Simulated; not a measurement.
# Ga2F6, LDA: a self-consistent calculation at fixed positions

Program: an electronic-structure code (development build), plane waves with its own PAW datasets. The cell is strained, with displaced atoms. It was generated, and needn't be a real material.

## Input

Lengths are in Å, energies in eV and positions fractional. Keys for the starting density, mixing and convergence are left out.

```yaml
crystal:
  lattice:
    - [5.003081, -0.206323, -0.067071]
    - [-2.680221, 4.519681, 0.053896]
    - [-2.619045, 1.595646, 4.320975]
  atoms:
    - { symbol: Ga, position: [0.974221, 0.970809, 0.008008] }
    - { symbol: Ga, position: [0.53583, 0.518495, 0.50238] }
    - { symbol: F, position: [0.139215, 0.646144, 0.243772] }
    - { symbol: F, position: [0.32147, 0.217908, 0.276529] }
    - { symbol: F, position: [0.757278, 0.8324, 0.251385] }
    - { symbol: F, position: [0.841082, 0.324656, 0.748754] }
    - { symbol: F, position: [0.61501, 0.730464, 0.728104] }
    - { symbol: F, position: [0.284024, 0.161959, 0.751563] }
kpoints:
  mp_grid: { grid: [5, 4, 4], shift: [0.0, 0.0, 0.0] }
magnetization:
  spin_polarized: false
scf:
  occupations: { method: fermi_dirac }
  lower_state_search: "off"
hamiltonian:
  pseudopotentials: { kind: paw }
  xc: lda
basis:
  ecutwfc: 420
```

## Result

- Free energy: -12179.9256 eV per cell, -1522.4907 eV per atom (its zero depends on the PAW datasets)
- Energy extrapolated to zero smearing: -12179.9256 eV per cell
- Valence electrons: 68
- k-points at the start of the run: 42
- Spin: not polarised

Electrons near each atom are the smooth valence density's integral over a sphere (radii in Å: Ga 1.40, F 0.96). The spheres may overlap, only waves up to 11 Å⁻¹ are summed, and the values aren't ionic charges.

| Atom | Electrons |
|---|---|
| Ga 1 | 13.51 |
| Ga 2 | 13.92 |
| F 3 | 6.73 |
| F 4 | 6.73 |
| F 5 | 6.87 |
| F 6 | 6.77 |
| F 7 | 6.76 |
| F 8 | 6.72 |

Long-wave Fourier components of the smooth valence density, as its integral over the cell times exp(-iG·r), in electrons:

| h k l | d, Å | Re | Im |
|---|---|---|---|
| 1 -1 -1 | 4.285 | -0.04 | 2.51 |
| 0 0 1 | 4.279 | -1.71 | -0.32 |
| 0 1 0 | 4.157 | 0.12 | 2.52 |
| 1 0 0 | 3.968 | -0.92 | 2.85 |
| 0 1 1 | 3.645 | 27.6 | -0.47 |
| 1 -1 0 | 3.638 | 26.2 | -2.04 |
| 1 0 -1 | 3.543 | 26.8 | 4.01 |
| 1 -1 -2 | 2.648 | 9.15 | -0.31 |
| 1 -2 -1 | 2.626 | 3.41 | 0.47 |
| 0 1 -1 | 2.585 | 8.74 | 2.00 |
| 1 0 1 | 2.527 | 11.2 | -4.33 |
| 2 -1 -1 | 2.495 | 4.57 | 1.81 |
| 1 1 0 | 2.445 | 2.64 | -1.24 |
| 1 -2 -2 | 2.259 | -16.2 | 1.25 |

This state isn't known to be the ground state.
